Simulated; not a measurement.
# Li2Er2O4, PBE: a self-consistent calculation at fixed positions

Program: an electronic-structure code (development build), plane waves with its own PAW datasets. The cell is disordered. It was generated, and needn't be a real material.

## Input

Lengths are in Å, energies in eV and positions fractional. Keys for the starting density, mixing and convergence are left out.

```yaml
crystal:
  lattice:
    - [5.160906, 0.182997, -0.438344]
    - [-0.471084, 5.529024, 0.175323]
    - [0.048759, -0.815163, 3.998812]
  atoms:
    - { symbol: Li, position: [0.598451, 0.055988, 0.71652] }
    - { symbol: Li, position: [0.111247, 0.53241, 0.859538] }
    - { symbol: Er, position: [0.98104, 0.1704, 0.27156] }
    - { symbol: Er, position: [0.666248, 0.646677, 0.218421] }
    - { symbol: O, position: [0.369342, 0.285011, 0.009607] }
    - { symbol: O, position: [0.304457, 0.875847, 0.038626] }
    - { symbol: O, position: [0.530454, 0.414189, 0.651812] }
    - { symbol: O, position: [0.198398, 0.043785, 0.758064] }
kpoints:
  mp_grid: { grid: [4, 4, 5], shift: [0.5, 0.5, 0.0] }
magnetization:
  spin_polarized: false
scf:
  occupations: { method: fermi_dirac }
  lower_state_search: "off"
hamiltonian:
  pseudopotentials: { kind: paw }
  xc: pbe
basis:
  ecutwfc: 420
```

## Result

- Free energy: -26846.2854 eV per cell, -3355.7857 eV per atom (its zero depends on the PAW datasets)
- Energy extrapolated to zero smearing: -26845.7432 eV per cell
- Valence electrons: 74
- k-points at the start of the run: 40
- Spin: not polarised

Electrons near each atom are the smooth valence density's integral over a sphere (radii in Å: Li 1.40, Er 1.40, O 0.95). The spheres may overlap, only waves up to 11 Å⁻¹ are summed, and the values aren't ionic charges.

| Atom | Electrons |
|---|---|
| Li 1 | 3.04 |
| Li 2 | 2.90 |
| Er 3 | 20.06 |
| Er 4 | 20.04 |
| O 5 | 5.51 |
| O 6 | 5.51 |
| O 7 | 5.48 |
| O 8 | 5.49 |

Long-wave Fourier components of the smooth valence density, as its integral over the cell times exp(-iG·r), in electrons:

| h k l | d, Å | Re | Im |
|---|---|---|---|
| 0 1 0 | 5.460 | 0.70 | -7.70 |
| 1 0 0 | 5.155 | -0.31 | 4.88 |
| 0 0 1 | 4.007 | 9.21 | -22.1 |
| 1 -1 0 | 3.879 | 25.3 | 2.75 |
| 1 1 0 | 3.630 | 5.13 | -28.4 |
| 0 1 -1 | 3.537 | -2.47 | 2.33 |
| 1 0 -1 | 3.308 | -21.3 | 2.66 |
| 1 0 1 | 3.037 | 12.1 | -16.0 |
| 0 1 1 | 2.992 | 2.73 | 6.73 |
| 1 1 -1 | 2.965 | 19.1 | -0.47 |
| 1 -1 1 | 2.870 | 14.9 | -20.1 |
| 0 2 0 | 2.730 | -6.39 | -19.1 |
| 1 -1 -1 | 2.711 | -15.2 | 11.9 |
| 2 0 0 | 2.578 | 4.38 | -8.92 |

This state isn't known to be the ground state.
